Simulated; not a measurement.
# Co4Yb2H2, PBE: a self-consistent calculation at fixed positions

Program: an electronic-structure code (development build), plane waves with its own PAW datasets. The cell is a known structure type with other elements put in, at an estimated volume. It was generated, and needn't be a real material.

## Input

Lengths are in Å, energies in eV and positions fractional. Keys for the starting density, mixing and convergence are left out.

```yaml
crystal:
  lattice:
    - [6.18235935, 0.0, 0.0]
    - [0.0, 3.77050135, 0.0]
    - [-1.48639874, 0.0, 4.2444787]
  atoms:
    - { symbol: Co, position: [0.571, 0.75, 0.755] }
    - { symbol: Co, position: [0.429, 0.25, 0.245] }
    - { symbol: Yb, position: [0.1918, 0.75, 0.331] }
    - { symbol: Yb, position: [0.8082, 0.25, 0.669] }
    - { symbol: Co, position: [0.058, 0.75, 0.771] }
    - { symbol: Co, position: [0.942, 0.25, 0.229] }
    - { symbol: H, position: [0.582, 0.75, 0.988] }
    - { symbol: H, position: [0.418, 0.25, 0.012] }
kpoints:
  mp_grid: { grid: [3, 5, 4], shift: [0.5, 0.5, 0.0] }
magnetization:
  spin_polarized: true
scf:
  occupations: { method: fermi_dirac, width: 0.0618 }
hamiltonian:
  pseudopotentials: { kind: paw }
  xc: pbe
basis:
  ecutwfc: 420
```

## Result

- Free energy: -48111.0512 eV per cell, -6013.8814 eV per atom (its zero depends on the PAW datasets)
- Energy extrapolated to zero smearing: -48110.9704 eV per cell
- Valence electrons: 118
- k-points at the start of the run: 21
- Spin: collinear
- Total spin moment of the cell: about 2.8 μB

Electrons near each atom are the smooth valence density's integral over a sphere (radii in Å: Co 1.39, Yb 1.40, H 0.66). The spheres may overlap, only waves up to 11 Å⁻¹ are summed, and the values aren't ionic charges. The spin moments are the program's own, from other spheres that don't overlap.

| Atom | Electrons | Spin moment, μB |
|---|---|---|
| Co 1 | 17.26 | 0.26 |
| Co 2 | 17.26 | 0.26 |
| Yb 3 | 22.81 | 0.37 |
| Yb 4 | 22.81 | 0.37 |
| Co 5 | 16.96 | 0.72 |
| Co 6 | 16.96 | 0.72 |
| H 7 | 1.49 | 0.00 |
| H 8 | 1.49 | 0.00 |

Long-wave Fourier components of the smooth valence density, as its integral over the cell times exp(-iG·r), in electrons:

| h k l | d, Å | Re | Im |
|---|---|---|---|
| 1 0 0 | 5.835 | 14.7 | 0.00 |
| 0 0 1 | 4.245 | -12.5 | 0.00 |
| 1 0 -1 | 4.146 | 28.3 | 0.00 |
| 1 1 0 | 3.167 | 28.9 | 0.00 |
| 1 -1 0 | 3.167 | -28.9 | 0.00 |
| 1 0 1 | 2.994 | -33.4 | 0.00 |
| 2 0 0 | 2.917 | 10.9 | 0.00 |
| 2 0 -1 | 2.891 | -1.72 | 0.00 |
| 0 1 1 | 2.819 | -21.2 | 0.00 |
| 0 1 -1 | 2.819 | 21.2 | 0.00 |
| 1 1 -1 | 2.789 | -23.4 | 0.00 |
| 1 -1 -1 | 2.789 | 23.4 | 0.00 |
| 1 1 1 | 2.345 | -4.25 | 0.00 |
| 1 -1 1 | 2.345 | 4.25 | 0.00 |

This state isn't known to be the ground state.
